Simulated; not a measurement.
# Li4Ir4B4, PBE: a self-consistent calculation at fixed positions

Program: an electronic-structure code (development build), plane waves with its own PAW datasets. The cell is strained, with displaced atoms. It was generated, and needn't be a real material.

## Input

Lengths are in Å, energies in eV and positions fractional. Keys for the starting density, mixing and convergence are left out.

```yaml
crystal:
  lattice:
    - [0.002762, 4.414235, 2.944134]
    - [0.006469, -4.423343, 2.957765]
    - [5.041214, 0.002434, -2.943052]
  atoms:
    - { symbol: Li, position: [0.48064, 0.475726, 0.985163] }
    - { symbol: Li, position: [0.003679, 0.506794, 0.49742] }
    - { symbol: Li, position: [0.996933, 0.482585, 0.004312] }
    - { symbol: Li, position: [0.996907, 0.001072, 0.509257] }
    - { symbol: Ir, position: [0.502764, 0.264441, 0.5221] }
    - { symbol: Ir, position: [0.236555, 0.988563, 0.983487] }
    - { symbol: Ir, position: [0.50357, 0.7456, 0.50128] }
    - { symbol: Ir, position: [0.769087, 0.008746, 0.013117] }
    - { symbol: B, position: [0.196911, 0.305263, 0.23823] }
    - { symbol: B, position: [0.54896, 0.947757, 0.243246] }
    - { symbol: B, position: [0.798627, 0.691274, 0.754634] }
    - { symbol: B, position: [0.445796, 0.05102, 0.751168] }
kpoints:
  mp_grid: { grid: [4, 4, 4], shift: [0.0, 0.0, 0.0] }
magnetization:
  spin_polarized: false
scf:
  occupations: { method: fermi_dirac }
  lower_state_search: "off"
hamiltonian:
  pseudopotentials: { kind: paw }
  xc: pbe
basis:
  ecutwfc: 420
```

## Result

- Free energy: -49188.0235 eV per cell, -4099.0020 eV per atom (its zero depends on the PAW datasets)
- Energy extrapolated to zero smearing: -49188.0064 eV per cell
- Valence electrons: 92
- k-points at the start of the run: 36
- Spin: not polarised

Electrons near each atom are the smooth valence density's integral over a sphere (radii in Å: Li 1.40, Ir 1.40, B 1.15). The spheres may overlap, only waves up to 11 Å⁻¹ are summed, and the values aren't ionic charges.

| Atom | Electrons |
|---|---|
| Li 1 | 3.29 |
| Li 2 | 3.22 |
| Li 3 | 3.34 |
| Li 4 | 3.29 |
| Ir 5 | 16.73 |
| Ir 6 | 16.80 |
| Ir 7 | 16.75 |
| Ir 8 | 16.84 |
| B 9 | 3.68 |
| B 10 | 3.43 |
| B 11 | 3.85 |
| B 12 | 3.66 |

Long-wave Fourier components of the smooth valence density, as its integral over the cell times exp(-iG·r), in electrons:

| h k l | d, Å | Re | Im |
|---|---|---|---|
| 0 0 1 | 5.046 | 0.34 | 2.62 |
| 0 1 0 | 4.424 | 22.6 | -0.27 |
| 1 -1 0 | 4.419 | 2.59 | 0.11 |
| 0 1 -1 | 4.413 | 24.1 | -0.81 |
| 1 0 0 | 4.412 | -21.6 | 0.19 |
| 1 0 -1 | 4.405 | 24.4 | 1.34 |
| 1 -1 -1 | 3.326 | -8.22 | -0.44 |
| 1 -1 1 | 3.323 | 7.35 | 0.53 |
| 1 1 -1 | 2.951 | 1.26 | -0.25 |
| 0 1 1 | 2.780 | 15.3 | -0.51 |
| 1 0 1 | 2.776 | 16.6 | -2.15 |
| 0 1 -2 | 2.772 | 14.6 | 0.05 |
| 1 0 -2 | 2.771 | -14.1 | -1.87 |
| 1 -2 0 | 2.554 | 16.6 | 0.84 |

This state isn't known to be the ground state.
